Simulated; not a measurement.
# Os6Tm2P6, PBE: a self-consistent calculation at fixed positions

Program: an electronic-structure code (development build), plane waves with its own PAW datasets. The cell is a known structure type with other elements put in, then strained and with its atoms displaced. It was generated, and needn't be a real material.

## Input

Lengths are in Å, energies in eV and positions fractional. Keys for the starting density, mixing and convergence are left out.

```yaml
crystal:
  lattice:
    - [3.706517, 0.063925, 0.080219]
    - [-1.797898, 3.457948, -0.076062]
    - [0.393046, -0.203403, 19.631059]
  atoms:
    - { symbol: Os, position: [0.385852, 0.608461, 0.11877] }
    - { symbol: Os, position: [0.666803, 0.403489, 0.63112] }
    - { symbol: Os, position: [0.345562, 0.631954, 0.372879] }
    - { symbol: Os, position: [0.651087, 0.364621, 0.858321] }
    - { symbol: Tm, position: [0.9558, 0.03424, 0.990432] }
    - { symbol: Tm, position: [0.002769, 0.951048, 0.489764] }
    - { symbol: P, position: [0.380582, 0.652535, 0.561021] }
    - { symbol: P, position: [0.617176, 0.287715, 0.081127] }
    - { symbol: P, position: [0.395581, 0.767345, 0.923787] }
    - { symbol: P, position: [0.732231, 0.405338, 0.417165] }
    - { symbol: Os, position: [0.39169, 0.717217, 0.736558] }
    - { symbol: Os, position: [0.585698, 0.314203, 0.243504] }
    - { symbol: P, position: [0.258894, 0.675716, 0.256167] }
    - { symbol: P, position: [0.742804, 0.383097, 0.736606] }
kpoints:
  mp_grid: { grid: [5, 5, 1], shift: [0.5, 0.5, 0.0] }
magnetization:
  spin_polarized: false
scf:
  occupations: { method: fermi_dirac }
  lower_state_search: "off"
hamiltonian:
  pseudopotentials: { kind: paw }
  xc: pbe
basis:
  ecutwfc: 420
```

## Result

- Free energy: -98660.2644 eV per cell, -7047.1617 eV per atom (its zero depends on the PAW datasets)
- Energy extrapolated to zero smearing: -98659.8662 eV per cell
- Valence electrons: 172
- k-points at the start of the run: 13
- Spin: not polarised

Electrons near each atom are the smooth valence density's integral over a sphere (radii in Å: Os 1.40, Tm 1.40, P 1.39). The spheres may overlap, only waves up to 11 Å⁻¹ are summed, and the values aren't ionic charges.

| Atom | Electrons |
|---|---|
| Os 1 | 15.16 |
| Os 2 | 14.96 |
| Os 3 | 15.12 |
| Os 4 | 14.59 |
| Tm 5 | 21.25 |
| Tm 6 | 21.29 |
| P 7 | 4.88 |
| P 8 | 5.79 |
| P 9 | 4.92 |
| P 10 | 5.39 |
| Os 11 | 15.11 |
| Os 12 | 15.02 |
| P 13 | 5.53 |
| P 14 | 6.19 |

Long-wave Fourier components of the smooth valence density, as its integral over the cell times exp(-iG·r), in electrons:

| h k l | d, Å | Re | Im |
|---|---|---|---|
| 0 0 1 | 19.614 | -1.66 | 0.94 |
| 0 0 2 | 9.807 | 11.8 | 1.66 |
| 0 0 3 | 6.538 | 2.47 | -5.68 |
| 0 0 4 | 4.904 | 15.1 | 10.4 |
| 0 0 5 | 3.923 | -3.51 | -5.41 |
| 0 1 0 | 3.488 | -10.2 | 3.88 |
| 0 1 -1 | 3.447 | 2.59 | -13.1 |
| 0 1 1 | 3.421 | 4.90 | -10.9 |
| 1 0 0 | 3.317 | -13.0 | 5.89 |
| 0 1 -2 | 3.309 | 40.4 | -3.88 |
| 1 0 1 | 3.286 | -16.6 | 6.50 |
| 0 0 6 | 3.269 | 7.64 | 4.69 |
| 0 1 2 | 3.264 | 39.2 | 11.2 |
| 1 0 -1 | 3.256 | 9.58 | 4.03 |

This state isn't known to be the ground state.
